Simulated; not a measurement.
# SrBi2O6, a composed functional: a self-consistent calculation at fixed positions

Program: an electronic-structure code (development build), plane waves with its own PAW datasets. The cell is strained, with displaced atoms. It was generated, and needn't be a real material.

## Input

Lengths are in Å, energies in eV and positions fractional. Keys for the starting density, mixing and convergence are left out.

```yaml
crystal:
  lattice:
    - [2.689229, 4.730189, -0.058312]
    - [-2.761125, 4.771698, -0.028057]
    - [-0.029159, -0.04806, 5.513195]
  atoms:
    - { symbol: Sr, position: [0.010287, 0.980509, 0.992203] }
    - { symbol: Bi, position: [0.31284, 0.367948, 0.552763] }
    - { symbol: Bi, position: [0.649775, 0.642991, 0.497702] }
    - { symbol: O, position: [0.634523, 0.376253, 0.273927] }
    - { symbol: O, position: [0.03459, 0.647887, 0.270617] }
    - { symbol: O, position: [0.352317, 0.998784, 0.267406] }
    - { symbol: O, position: [0.935616, 0.424409, 0.713111] }
    - { symbol: O, position: [0.407158, 0.600182, 0.73522] }
    - { symbol: O, position: [0.623027, 0.990955, 0.725669] }
kpoints:
  mp_grid: { grid: [4, 4, 3], shift: [0.5, 0.5, 0.5] }
magnetization:
  spin_polarized: false
scf:
  occupations: { method: gaussian, width: 0.0192 }
  lower_state_search: "off"
hamiltonian:
  pseudopotentials: { kind: paw }
  xc: { exchange: { slater: 0.55, rpw86: 0.45 }, correlation: lyp }
basis:
  ecutwfc: 420
```

## Result

- Free energy: -31222.5899 eV per cell, -3469.1767 eV per atom (its zero depends on the PAW datasets)
- Energy extrapolated to zero smearing: -31222.5899 eV per cell
- Valence electrons: 76
- k-points at the start of the run: 24
- Spin: not polarised

Electrons near each atom are the smooth valence density's integral over a sphere (radii in Å: Sr 1.40, Bi 1.40, O 0.95). The spheres may overlap, only waves up to 11 Å⁻¹ are summed, and the values aren't ionic charges.

| Atom | Electrons |
|---|---|
| Sr 1 | 8.06 |
| Bi 2 | 13.20 |
| Bi 3 | 13.64 |
| O 4 | 5.64 |
| O 5 | 5.53 |
| O 6 | 5.50 |
| O 7 | 5.80 |
| O 8 | 5.84 |
| O 9 | 5.59 |

Long-wave Fourier components of the smooth valence density, as its integral over the cell times exp(-iG·r), in electrons:

| h k l | d, Å | Re | Im |
|---|---|---|---|
| 0 0 1 | 5.512 | -20.2 | 3.69 |
| 0 1 0 | 4.759 | -12.8 | 2.95 |
| 1 1 0 | 4.750 | -2.82 | -0.87 |
| 1 0 0 | 4.696 | -8.74 | -0.18 |
| 1 1 -1 | 3.631 | 14.3 | 4.31 |
| 1 0 -1 | 3.608 | 15.4 | 2.10 |
| 0 1 1 | 3.603 | 19.8 | -3.35 |
| 0 1 -1 | 3.601 | 16.2 | 3.63 |
| 1 1 1 | 3.567 | 10.3 | -1.15 |
| 1 0 1 | 3.543 | 13.0 | -3.02 |
| 1 2 0 | 2.756 | 3.97 | 0.96 |
| 0 0 2 | 2.756 | -7.22 | -4.38 |
| 1 -1 0 | 2.725 | 6.17 | -1.53 |
| 2 1 0 | 2.720 | 8.59 | 3.69 |

This state isn't known to be the ground state.
